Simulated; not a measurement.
# Se2CeRb, PBE +U: a self-consistent calculation at fixed positions

Program: an electronic-structure code (development build), plane waves with its own PAW datasets. The cell is strained, with displaced atoms. It was generated, and needn't be a real material.

## Input

Lengths are in Å, energies in eV and positions fractional. Keys for the starting density, mixing and convergence are left out.

```yaml
crystal:
  lattice:
    - [2.169981, 3.83445, 0.009786]
    - [-2.218096, 3.86223, -0.126346]
    - [-1.957388, 1.175714, 7.868852]
  atoms:
    - { symbol: Se, position: [0.222511, 0.533294, 0.697903] }
    - { symbol: Se, position: [0.773801, 0.468877, 0.299212] }
    - { symbol: Ce, position: [0.496384, 0.99958, 0.506985] }
    - { symbol: Rb, position: [0.989664, 0.009207, 0.991051] }
kpoints:
  mp_grid: { grid: [5, 5, 3], shift: [0.0, 0.5, 0.5] }
magnetization:
  spin_polarized: true
scf:
  occupations: { method: cold, width: 0.0112 }
hamiltonian:
  pseudopotentials: { kind: paw }
  xc: pbe
  hubbard: { projectors: atomic, sites: [{ species: Ce, l: f, u_eff: 7.43 }] }
basis:
  ecutwfc: 420
```

## Result

- Free energy: -20786.9552 eV per cell, -5196.7388 eV per atom (its zero depends on the PAW datasets)
- Energy extrapolated to zero smearing: -20786.9552 eV per cell
- Valence electrons: 53
- k-points at the start of the run: 38
- Spin: collinear
- Total spin moment of the cell: about 1.0 μB

Electrons near each atom are the smooth valence density's integral over a sphere (radii in Å: Se 1.40, Ce 1.40, Rb 1.40). The spheres may overlap, only waves up to 11 Å⁻¹ are summed, and the values aren't ionic charges. The spin moments are the program's own, from other spheres that don't overlap.

| Atom | Electrons | Spin moment, μB |
|---|---|---|
| Se 1 | 15.13 | -0.01 |
| Se 2 | 15.08 | -0.01 |
| Ce 3 | 9.22 | 0.98 |
| Rb 4 | 7.46 | 0.00 |

Eigenvalues of the Hubbard occupation matrices (spin up; spin down):

- Ce 3 4f: 0.00 0.00 0.01 0.01 0.01 0.02 1.00; 0.00 0.00 0.00 0.01 0.01 0.01 0.02

Long-wave Fourier components of the smooth valence density, as its integral over the cell times exp(-iG·r), in electrons:

| h k l | d, Å | Re | Im |
|---|---|---|---|
| 0 0 1 | 7.942 | -11.8 | 0.77 |
| 0 0 2 | 3.971 | -8.52 | -0.33 |
| 1 1 0 | 3.816 | 0.14 | -0.11 |
| 1 0 0 | 3.765 | 3.15 | 0.24 |
| 0 1 1 | 3.738 | 2.06 | 0.24 |
| 0 1 0 | 3.717 | -12.9 | -0.13 |
| 1 1 1 | 3.629 | -12.5 | -0.11 |
| 1 0 -1 | 3.571 | -13.1 | 0.37 |
| 1 1 -1 | 3.276 | 31.6 | 0.04 |
| 1 0 1 | 3.254 | 30.2 | 0.87 |
| 0 1 2 | 3.123 | 29.6 | 0.06 |
| 0 1 -1 | 3.088 | 10.6 | -0.89 |
| 1 1 2 | 2.951 | 11.7 | 1.04 |
| 1 0 -2 | 2.912 | 9.49 | -0.73 |

This state isn't known to be the ground state. An open f shell has many self-consistent states, and a run often ends in a higher one.
